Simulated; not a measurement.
# GeCu2Se4Cd, PBE: a self-consistent calculation at fixed positions

Program: an electronic-structure code (development build), plane waves with its own PAW datasets. The cell is strained, with displaced atoms. It was generated, and needn't be a real material.

## Input

Lengths are in Å, energies in eV and positions fractional. Keys for the starting density, mixing and convergence are left out.

```yaml
crystal:
  lattice:
    - [0.011537, 5.845728, 0.053118]
    - [5.80884, 0.011537, 0.011038]
    - [2.899575, 2.877561, -5.57585]
  atoms:
    - { symbol: Ge, position: [0.515963, 0.490601, 0.008149] }
    - { symbol: Cu, position: [0.23664, 0.736772, 0.501946] }
    - { symbol: Cu, position: [0.741897, 0.219353, 0.526655] }
    - { symbol: Se, position: [0.400468, 0.402665, 0.742973] }
    - { symbol: Se, position: [0.621511, 0.150911, 0.253025] }
    - { symbol: Se, position: [0.868561, 0.88819, 0.737663] }
    - { symbol: Se, position: [0.127807, 0.605788, 0.299005] }
    - { symbol: Cd, position: [0.000309, 0.971952, 0.998614] }
kpoints:
  mp_grid: { grid: [4, 4, 3], shift: [0.5, 0.5, 0.5] }
magnetization:
  spin_polarized: false
scf:
  occupations: { method: fermi_dirac, width: 0.0235 }
  lower_state_search: "off"
hamiltonian:
  pseudopotentials: { kind: paw }
  xc: pbe
basis:
  ecutwfc: 420
```

## Result

- Free energy: -47678.0385 eV per cell, -5959.7548 eV per atom (its zero depends on the PAW datasets)
- Energy extrapolated to zero smearing: -47678.0385 eV per cell
- Valence electrons: 136
- k-points at the start of the run: 24
- Spin: not polarised

Electrons near each atom are the smooth valence density's integral over a sphere (radii in Å: Ge 1.40, Cu 1.40, Se 1.40, Cd 1.40). The spheres may overlap, only waves up to 11 Å⁻¹ are summed, and the values aren't ionic charges.

| Atom | Electrons |
|---|---|
| Ge 1 | 12.94 |
| Cu 2 | 18.68 |
| Cu 3 | 18.65 |
| Se 4 | 15.08 |
| Se 5 | 15.13 |
| Se 6 | 15.24 |
| Se 7 | 15.19 |
| Cd 8 | 18.76 |

Long-wave Fourier components of the smooth valence density, as its integral over the cell times exp(-iG·r), in electrons:

| h k l | d, Å | Re | Im |
|---|---|---|---|
| 0 0 1 | 5.607 | -11.1 | 3.23 |
| 1 0 0 | 5.222 | 3.61 | 2.87 |
| 0 1 0 | 5.166 | 3.21 | 0.83 |
| 0 1 1 | 5.150 | 4.46 | 1.89 |
| 1 0 1 | 5.145 | -2.84 | 3.35 |
| 1 1 1 | 4.128 | -5.71 | -3.34 |
| 1 -1 0 | 4.112 | -5.75 | -1.10 |
| 1 1 0 | 3.349 | 58.8 | 54.0 |
| 1 -1 -1 | 3.332 | 59.1 | -49.1 |
| 1 1 2 | 3.300 | 44.8 | -42.0 |
| 1 -1 1 | 3.300 | 53.6 | 35.3 |
| 1 0 -1 | 3.175 | 5.16 | 3.40 |
| 0 1 -1 | 3.149 | 5.75 | -3.10 |
| 0 1 2 | 3.138 | -0.90 | 0.56 |

This state isn't known to be the ground state.
